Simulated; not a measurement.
# PtMn, LDA +U: a self-consistent calculation at fixed positions

Program: an electronic-structure code (development build), plane waves with its own PAW datasets. The cell matches entry 1523307 of the Crystallography Open Database, at 1.043 times its volume per atom.

## Input

Lengths are in Å, energies in eV and positions fractional. Keys for the starting density, mixing and convergence are left out.

```yaml
crystal:
  lattice:
    - [2.869706, 0.0, 0.0]
    - [0.0, 2.869706, 0.0]
    - [0.0, 0.0, 3.711351]
  atoms:
    - { symbol: Pt, position: [0.5, 0.5, 0.5] }
    - { symbol: Mn, position: [0.0, 0.0, 0.0] }
kpoints:
  mp_grid: { grid: [6, 6, 5], shift: [0.0, 0.0, 0.0] }
magnetization:
  spin_polarized: false
scf:
  occupations: { method: fermi_dirac }
  lower_state_search: "off"
hamiltonian:
  pseudopotentials: { kind: paw }
  xc: lda
  hubbard:
    projectors: all-electron-ortho-atomic
    sites: [{ species: Pt, l: d, u_eff: 4.3 }]
basis:
  ecutwfc: 420
```

## Result

- Free energy: -16083.5784 eV per cell, -8041.7892 eV per atom (its zero depends on the PAW datasets)
- Energy extrapolated to zero smearing: -16083.4906 eV per cell
- Valence electrons: 33
- k-points at the start of the run: 30
- Spin: not polarised

Electrons near each atom are the smooth valence density's integral over a sphere (radii in Å: Pt 1.40, Mn 1.40). The spheres may overlap, only waves up to 11 Å⁻¹ are summed, and the values aren't ionic charges.

| Atom | Electrons |
|---|---|
| Pt 1 | 17.05 |
| Mn 2 | 14.32 |

Eigenvalues of the Hubbard occupation matrices (for one spin):

- Pt 1 5d: 0.90 0.90 0.91 0.93 0.94

Long-wave Fourier components of the smooth valence density, as its integral over the cell times exp(-iG·r), in electrons:

| h k l | d, Å | Re | Im |
|---|---|---|---|
| 0 0 1 | 3.711 | -1.25 | 0.00 |
| 0 1 0 | 2.870 | -0.38 | 0.00 |
| 1 0 0 | 2.870 | -0.38 | 0.00 |
| 0 1 1 | 2.270 | 16.2 | 0.00 |
| 0 1 -1 | 2.270 | 16.2 | 0.00 |
| 1 0 1 | 2.270 | 16.2 | 0.00 |
| 1 0 -1 | 2.270 | 16.2 | 0.00 |
| 1 1 0 | 2.029 | 14.1 | 0.00 |
| 1 -1 0 | 2.029 | 14.1 | 0.00 |
| 0 0 2 | 1.856 | 12.4 | 0.00 |
| 1 1 1 | 1.780 | 1.47 | 0.00 |
| 1 1 -1 | 1.780 | 1.47 | 0.00 |
| 1 -1 1 | 1.780 | 1.47 | 0.00 |
| 1 -1 -1 | 1.780 | 1.47 | 0.00 |

This state isn't known to be the ground state.
